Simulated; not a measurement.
# Ti2N2Cd2, a composed functional: a self-consistent calculation at fixed positions

Program: an electronic-structure code (development build), plane waves with its own PAW datasets. The cell is a known structure type with other elements put in, then strained and with its atoms displaced. It was generated, and needn't be a real material.

## Input

Lengths are in Å, energies in eV and positions fractional. Keys for the starting density, mixing and convergence are left out.

```yaml
crystal:
  lattice:
    - [3.68995, -0.040812, -0.01848]
    - [-0.034805, 3.207505, 0.017829]
    - [-0.039209, 0.044358, 7.84944]
  atoms:
    - { symbol: Ti, position: [0.007158, 0.502522, 0.078271], spin: 1.0 }
    - { symbol: Ti, position: [0.495326, 0.991154, 0.91617], spin: -1.0 }
    - { symbol: "N", position: [0.99263, 0.00519, 0.949604], spin: 0.0 }
    - { symbol: "N", position: [0.490516, 0.498965, 0.0492], spin: 0.0 }
    - { symbol: Cd, position: [0.00756, 0.991324, 0.329521], spin: 0.0 }
    - { symbol: Cd, position: [0.501431, 0.496169, 0.670355], spin: 0.0 }
kpoints:
  mp_grid: { grid: [5, 6, 3], shift: [0, 0, 0] }
magnetization:
  spin_polarized: true
scf:
  occupations: { method: gaussian, width: 0.0247 }
hamiltonian:
  pseudopotentials: { kind: paw }
  xc:
    exchange: pbe
    correlation: pbe
    exx: { coeff: 0.431, omega: 0.292 }
basis:
  ecutwfc: 420
```

## Result

- Free energy: -22288.2099 eV per cell, -3714.7017 eV per atom (its zero depends on the PAW datasets)
- Energy extrapolated to zero smearing: -22288.2099 eV per cell
- Valence electrons: 74
- k-points at the start of the run: 46
- Spin: collinear, with every site's spin moment under 0.01 μB

Electrons near each atom are the smooth valence density's integral over a sphere (radii in Å: Ti 1.40, N 1.02, Cd 1.40). The spheres may overlap, only waves up to 11 Å⁻¹ are summed, and the values aren't ionic charges.

| Atom | Electrons |
|---|---|
| Ti 1 | 12.58 |
| Ti 2 | 12.51 |
| N 3 | 5.35 |
| N 4 | 5.34 |
| Cd 5 | 18.85 |
| Cd 6 | 18.87 |

Long-wave Fourier components of the smooth valence density, as its integral over the cell times exp(-iG·r), in electrons:

| h k l | d, Å | Re | Im |
|---|---|---|---|
| 0 0 1 | 7.849 | 10.3 | 0.36 |
| 0 0 2 | 3.924 | -1.34 | 0.34 |
| 1 0 0 | 3.689 | -0.02 | -1.27 |
| 1 0 -1 | 3.351 | 1.03 | 30.4 |
| 1 0 1 | 3.326 | -0.75 | -30.9 |
| 0 1 0 | 3.207 | -0.03 | 0.83 |
| 0 1 1 | 2.980 | 0.68 | -14.1 |
| 0 1 -1 | 2.957 | -0.93 | 14.3 |
| 1 0 -2 | 2.701 | 0.06 | -13.5 |
| 1 0 2 | 2.675 | 0.65 | 13.3 |
| 0 0 3 | 2.616 | 28.7 | 0.10 |
| 0 1 2 | 2.497 | -1.33 | 33.3 |
| 0 1 -2 | 2.470 | 0.53 | -33.0 |
| 1 -1 0 | 2.447 | 16.6 | -0.81 |

This state isn't known to be the ground state.
